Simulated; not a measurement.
# HBr2O2, r2SCAN: a self-consistent calculation at fixed positions

Program: an electronic-structure code (development build), plane waves with its own PAW datasets. The cell is a known structure type with other elements put in, at an estimated volume. It was generated, and needn't be a real material.

## Input

Lengths are in Å, energies in eV and positions fractional. Keys for the starting density, mixing and convergence are left out.

```yaml
crystal:
  lattice:
    - [0.0, 3.508212, 0.0]
    - [3.36761, 0.0, 0.0]
    - [1.683805, 1.754106, -7.469539]
  atoms:
    - { symbol: H, position: [0.0, 0.0, 0.0] }
    - { symbol: Br, position: [0.16072, 0.16072, 0.67856] }
    - { symbol: Br, position: [0.83928, 0.83928, 0.32144] }
    - { symbol: O, position: [0.5, 0.0, 0.0] }
    - { symbol: O, position: [0.0, 0.5, 0.0] }
kpoints:
  mp_grid: { grid: [5, 6, 3], shift: [0.0, 0.0, 0.5] }
magnetization:
  spin_polarized: false
scf:
  occupations: { method: gaussian, width: 0.2319 }
  lower_state_search: "off"
hamiltonian:
  pseudopotentials: { kind: paw }
  xc: r2scan
basis:
  ecutwfc: 500
```

## Result

- Free energy: -6726.3344 eV per cell, -1345.2669 eV per atom (its zero depends on the PAW datasets)
- Energy extrapolated to zero smearing: -6726.2333 eV per cell
- Valence electrons: 27
- k-points at the start of the run: 46
- Spin: not polarised

Electrons near each atom are the smooth valence density's integral over a sphere (radii in Å: H 0.66, Br 1.40, O 0.95). The spheres may overlap, only waves up to 11 Å⁻¹ are summed, and the values aren't ionic charges.

| Atom | Electrons |
|---|---|
| H 1 | 0.38 |
| Br 2 | 5.70 |
| Br 3 | 5.70 |
| O 4 | 5.18 |
| O 5 | 5.20 |

Long-wave Fourier components of the smooth valence density, as its integral over the cell times exp(-iG·r), in electrons:

| h k l | d, Å | Re | Im |
|---|---|---|---|
| 0 0 1 | 7.470 | 7.06 | 0.00 |
| 0 0 2 | 3.735 | 5.44 | 0.00 |
| 1 0 0 | 3.415 | 4.07 | 0.00 |
| 1 0 1 | 3.415 | 4.07 | 0.00 |
| 0 1 0 | 3.285 | 3.87 | 0.00 |
| 0 1 1 | 3.285 | 3.87 | 0.00 |
| 1 0 2 | 2.868 | -4.56 | 0.00 |
| 1 0 -1 | 2.868 | -4.56 | 0.00 |
| 0 1 2 | 2.790 | -4.33 | 0.00 |
| 0 1 -1 | 2.790 | -4.33 | 0.00 |
| 0 0 3 | 2.490 | 11.1 | 0.00 |
| 1 1 1 | 2.429 | -3.60 | 0.00 |
| 1 -1 0 | 2.429 | -3.60 | 0.00 |
| 1 1 0 | 2.310 | -7.76 | 0.00 |

This state isn't known to be the ground state.
